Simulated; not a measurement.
# Ag2S4Fe2, BLYP: a self-consistent calculation at fixed positions

Program: an electronic-structure code (development build), plane waves with its own PAW datasets. The cell matches entry 1509337 of the Crystallography Open Database, at 1.006 times its volume per atom.

## Input

Lengths are in Å, energies in eV and positions fractional. Keys for the starting density, mixing and convergence are left out.

```yaml
crystal:
  lattice:
    - [0.0, 5.671385, 0.0]
    - [5.671385, 0.0, 0.0]
    - [2.835692, 2.835692, -5.160359]
  atoms:
    - { symbol: Ag, position: [0.0, 0.0, 0.0] }
    - { symbol: Ag, position: [0.75, 0.25, 0.5] }
    - { symbol: S, position: [0.375, 0.415, 0.75] }
    - { symbol: S, position: [0.585, 0.125, 0.25] }
    - { symbol: S, position: [0.875, 0.835, 0.75] }
    - { symbol: S, position: [0.165, 0.625, 0.25] }
    - { symbol: Fe, position: [0.5, 0.5, 0.0] }
    - { symbol: Fe, position: [0.25, 0.75, 0.5] }
kpoints:
  mp_grid: { grid: [4, 4, 4], shift: [0.0, 0.0, 0.0] }
magnetization:
  spin_polarized: false
scf:
  occupations: { method: fermi_dirac }
  lower_state_search: "off"
hamiltonian:
  pseudopotentials: { kind: paw }
  xc: blyp
basis:
  ecutwfc: 420
```

## Result

- Free energy: -27815.9463 eV per cell, -3476.9933 eV per atom (its zero depends on the PAW datasets)
- Energy extrapolated to zero smearing: -27815.8038 eV per cell
- Valence electrons: 94
- k-points at the start of the run: 13
- Spin: not polarised

Electrons near each atom are the smooth valence density's integral over a sphere (radii in Å: Ag 1.40, S 1.32, Fe 1.40). The spheres may overlap, only waves up to 11 Å⁻¹ are summed, and the values aren't ionic charges.

| Atom | Electrons |
|---|---|
| Ag 1 | 18.05 |
| Ag 2 | 18.05 |
| S 3 | 5.41 |
| S 4 | 5.41 |
| S 5 | 5.41 |
| S 6 | 5.41 |
| Fe 7 | 15.81 |
| Fe 8 | 15.81 |

Long-wave Fourier components of the smooth valence density, as its integral over the cell times exp(-iG·r), in electrons:

| h k l | d, Å | Re | Im |
|---|---|---|---|
| 0 1 0 | 4.970 | 0.65 | -0.65 |
| 0 1 1 | 4.970 | 0.65 | 0.65 |
| 1 0 0 | 4.970 | 0.65 | 0.65 |
| 1 0 1 | 4.970 | 0.65 | -0.65 |
| 1 1 0 | 3.167 | 49.6 | 11.0 |
| 1 1 2 | 3.167 | 49.6 | -11.0 |
| 1 -1 1 | 3.167 | 49.6 | 11.0 |
| 1 -1 -1 | 3.167 | 49.6 | -11.0 |
| 0 1 2 | 2.941 | 2.09 | -2.09 |
| 0 1 -1 | 2.941 | 2.09 | 2.09 |
| 1 0 2 | 2.941 | 2.09 | 2.09 |
| 1 0 -1 | 2.941 | 2.09 | -2.09 |
| 0 2 1 | 2.836 | 37.5 | 0.00 |
| 2 0 1 | 2.836 | 37.5 | 0.00 |

This state isn't known to be the ground state.
